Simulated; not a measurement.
# Rh3Th, PBE: a self-consistent calculation at fixed positions

Program: an electronic-structure code (development build), plane waves with its own PAW datasets. The cell is strained, with displaced atoms. It was generated, and needn't be a real material.

## Input

Lengths are in Å, energies in eV and positions fractional. Keys for the starting density, mixing and convergence are left out.

```yaml
crystal:
  lattice:
    - [4.053255, 0.079386, -0.073145]
    - [0.079386, 4.063935, -0.027457]
    - [-0.073145, -0.027457, 4.30144]
  atoms:
    - { symbol: Rh, position: [0.994821, 0.506848, 0.48351] }
    - { symbol: Rh, position: [0.497925, 0.997474, 0.500193] }
    - { symbol: Rh, position: [0.500475, 0.497977, 0.017293] }
    - { symbol: Th, position: [0.004346, 0.00456, 0.016408] }
kpoints:
  mp_grid: { grid: [5, 5, 4], shift: [0.5, 0.0, 0.0] }
magnetization:
  spin_polarized: false
scf:
  occupations: { method: fermi_dirac }
  lower_state_search: "off"
hamiltonian:
  pseudopotentials: { kind: paw }
  xc: pbe
basis:
  ecutwfc: 420
```

## Result

- Free energy: -32445.0102 eV per cell, -8111.2526 eV per atom (its zero depends on the PAW datasets)
- Energy extrapolated to zero smearing: -32444.9505 eV per cell
- Valence electrons: 63
- k-points at the start of the run: 51
- Spin: not polarised

Electrons near each atom are the smooth valence density's integral over a sphere (radii in Å: Rh 1.40, Th 1.40). The spheres may overlap, only waves up to 11 Å⁻¹ are summed, and the values aren't ionic charges.

| Atom | Electrons |
|---|---|
| Rh 1 | 16.29 |
| Rh 2 | 16.28 |
| Rh 3 | 16.34 |
| Th 4 | 8.83 |

Long-wave Fourier components of the smooth valence density, as its integral over the cell times exp(-iG·r), in electrons:

| h k l | d, Å | Re | Im |
|---|---|---|---|
| 0 0 1 | 4.299 | -6.76 | -3.55 |
| 0 1 0 | 4.061 | -6.78 | 0.42 |
| 1 0 0 | 4.049 | -6.82 | 0.12 |
| 1 0 -1 | 3.000 | -6.78 | 0.10 |
| 0 1 -1 | 2.970 | -6.89 | -2.74 |
| 0 1 1 | 2.935 | -6.83 | 0.99 |
| 1 1 0 | 2.925 | -6.82 | -0.30 |
| 1 0 1 | 2.898 | -6.70 | -0.62 |
| 1 -1 0 | 2.813 | -6.74 | -0.90 |
| 1 1 -1 | 2.457 | 28.5 | 0.41 |
| 1 1 1 | 2.381 | 27.3 | -0.13 |
| 1 -1 -1 | 2.371 | 27.2 | 0.74 |
| 1 -1 1 | 2.337 | 26.5 | 0.23 |
| 0 0 2 | 2.150 | 23.3 | -0.40 |

This state isn't known to be the ground state.
